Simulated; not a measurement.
# VC, HSE06: a self-consistent calculation at fixed positions

Program: an electronic-structure code (development build), plane waves with its own PAW datasets. The cell matches entry 1011321 of the Crystallography Open Database, at 0.998 times its volume per atom.

## Input

Lengths are in Å, energies in eV and positions fractional. Keys for the starting density, mixing and convergence are left out.

```yaml
crystal:
  lattice:
    - [0.0, 2.14867602, 2.14867602]
    - [2.14867602, 0.0, 2.14867602]
    - [2.14867602, 2.14867602, 0.0]
  atoms:
    - { symbol: V, position: [0.0, 0.0, 0.0], spin: 2.0 }
    - { symbol: C, position: [0.5, 0.5, 0.5] }
kpoints:
  mp_grid: { grid: [7, 7, 7], shift: [0, 0, 0] }
magnetization:
  spin_polarized: true
scf:
  occupations: { method: fermi_dirac }
hamiltonian:
  pseudopotentials: { kind: paw }
  xc: hse06
basis:
  ecutwfc: 420
```

## Result

- Free energy: -3162.5817 eV per cell, -1581.2909 eV per atom (its zero depends on the PAW datasets)
- Energy extrapolated to zero smearing: -3162.5639 eV per cell
- Valence electrons: 17
- k-points at the start of the run: 20
- Spin: collinear
- Total spin moment of the cell: about -0.1 μB

Electrons near each atom are the smooth valence density's integral over a sphere (radii in Å: V 1.40, C 1.06). The spheres may overlap, only waves up to 11 Å⁻¹ are summed, and the values aren't ionic charges. The spin moments are the program's own, from other spheres that don't overlap.

| Atom | Electrons | Spin moment, μB |
|---|---|---|
| V 1 | 12.64 | -0.08 |
| C 2 | 3.88 | 0.01 |

Long-wave Fourier components of the smooth valence density, as its integral over the cell times exp(-iG·r), in electrons:

| h k l | d, Å | Re | Im |
|---|---|---|---|
| 0 0 1 | 2.481 | 5.19 | 0.00 |
| 0 1 0 | 2.481 | 5.19 | 0.00 |
| 1 0 0 | 2.481 | 5.19 | 0.00 |
| 1 1 1 | 2.481 | 5.19 | 0.00 |
| 0 1 1 | 2.149 | 7.47 | 0.00 |
| 1 0 1 | 2.149 | 7.47 | 0.00 |
| 1 1 0 | 2.149 | 7.47 | 0.00 |
| 0 1 -1 | 1.519 | 4.21 | 0.00 |
| 1 0 -1 | 1.519 | 4.21 | 0.00 |
| 1 1 2 | 1.519 | 4.21 | 0.00 |
| 1 2 1 | 1.519 | 4.21 | 0.00 |
| 1 -1 0 | 1.519 | 4.21 | 0.00 |
| 2 1 1 | 1.519 | 4.21 | 0.00 |
| 0 1 2 | 1.296 | 2.57 | 0.00 |

This state isn't known to be the ground state.
